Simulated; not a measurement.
# S6PdTa2, LC-ωPBE: a self-consistent calculation at fixed positions

Program: an electronic-structure code (development build), plane waves with its own PAW datasets. The cell is strained, with displaced atoms. It was generated, and needn't be a real material.

## Input

Lengths are in Å, energies in eV and positions fractional. Keys for the starting density, mixing and convergence are left out.

```yaml
crystal:
  lattice:
    - [-0.000518, 3.14155, 0.024455]
    - [5.674312, -1.571707, -0.01186]
    - [-1.514882, 1.503861, -8.582586]
  atoms:
    - { symbol: S, position: [0.963696, 0.816927, 0.756064] }
    - { symbol: S, position: [0.03568, 0.257656, 0.255759] }
    - { symbol: Pd, position: [0.99436, 0.963351, 0.996817] }
    - { symbol: S, position: [0.733627, 0.677186, 0.120933] }
    - { symbol: S, position: [0.248876, 0.301908, 0.861226] }
    - { symbol: Ta, position: [0.320964, 0.960615, 0.292621] }
    - { symbol: Ta, position: [0.611434, 0.055956, 0.680859] }
    - { symbol: S, position: [0.329217, 0.199983, 0.539663] }
    - { symbol: S, position: [0.621458, 0.754481, 0.482164] }
kpoints:
  mp_grid: { grid: [4, 2, 1], shift: [0, 0, 0] }
magnetization:
  spin_polarized: false
scf:
  occupations: { method: fermi_dirac, width: 0.1308 }
hamiltonian:
  pseudopotentials: { kind: paw }
  xc: lc_wpbe
basis:
  ecutwfc: 420
```

## Result

The hybrid ran on the mesh above. Its free energy and density were then corrected to a 6×3×2 mesh, by adding the change that a PBE run showed between the two meshes.

- Free energy: -32238.5266 eV per cell, -3582.0585 eV per atom (its zero depends on the PAW datasets)
- Valence electrons: 80
- k-points at the start of the run: 6
- Spin: not polarised

Electrons near each atom are the smooth valence density's integral over a sphere (radii in Å: S 1.32, Pd 1.40, Ta 1.40). The spheres may overlap, only waves up to 11 Å⁻¹ are summed, and the values aren't ionic charges.

| Atom | Electrons |
|---|---|
| S 1 | 6.04 |
| S 2 | 5.55 |
| Pd 3 | 17.84 |
| S 4 | 5.67 |
| S 5 | 5.55 |
| Ta 6 | 11.30 |
| Ta 7 | 12.24 |
| S 8 | 6.09 |
| S 9 | 5.66 |

Long-wave Fourier components of the smooth valence density, as its integral over the cell times exp(-iG·r), in electrons:

| h k l | d, Å | Re | Im |
|---|---|---|---|
| 0 0 1 | 8.594 | 5.66 | 0.87 |
| 0 1 0 | 5.588 | 34.5 | 2.19 |
| 0 1 -1 | 5.107 | 0.20 | 2.23 |
| 0 1 1 | 4.352 | 8.72 | 6.10 |
| 0 0 2 | 4.297 | -0.07 | -2.22 |
| 0 1 -2 | 3.734 | 0.51 | 6.03 |
| 0 1 2 | 3.152 | 2.35 | 3.00 |
| 1 0 0 | 3.008 | 5.52 | -1.72 |
| 1 -1 1 | 2.997 | 12.4 | -2.02 |
| 1 -1 0 | 2.965 | 11.6 | -4.51 |
| 1 0 1 | 2.945 | 11.3 | -0.57 |
| 0 0 3 | 2.865 | 13.6 | 3.44 |
| 0 2 -1 | 2.804 | 5.73 | 7.19 |
| 0 2 0 | 2.794 | 8.26 | 3.98 |

This state isn't known to be the ground state.
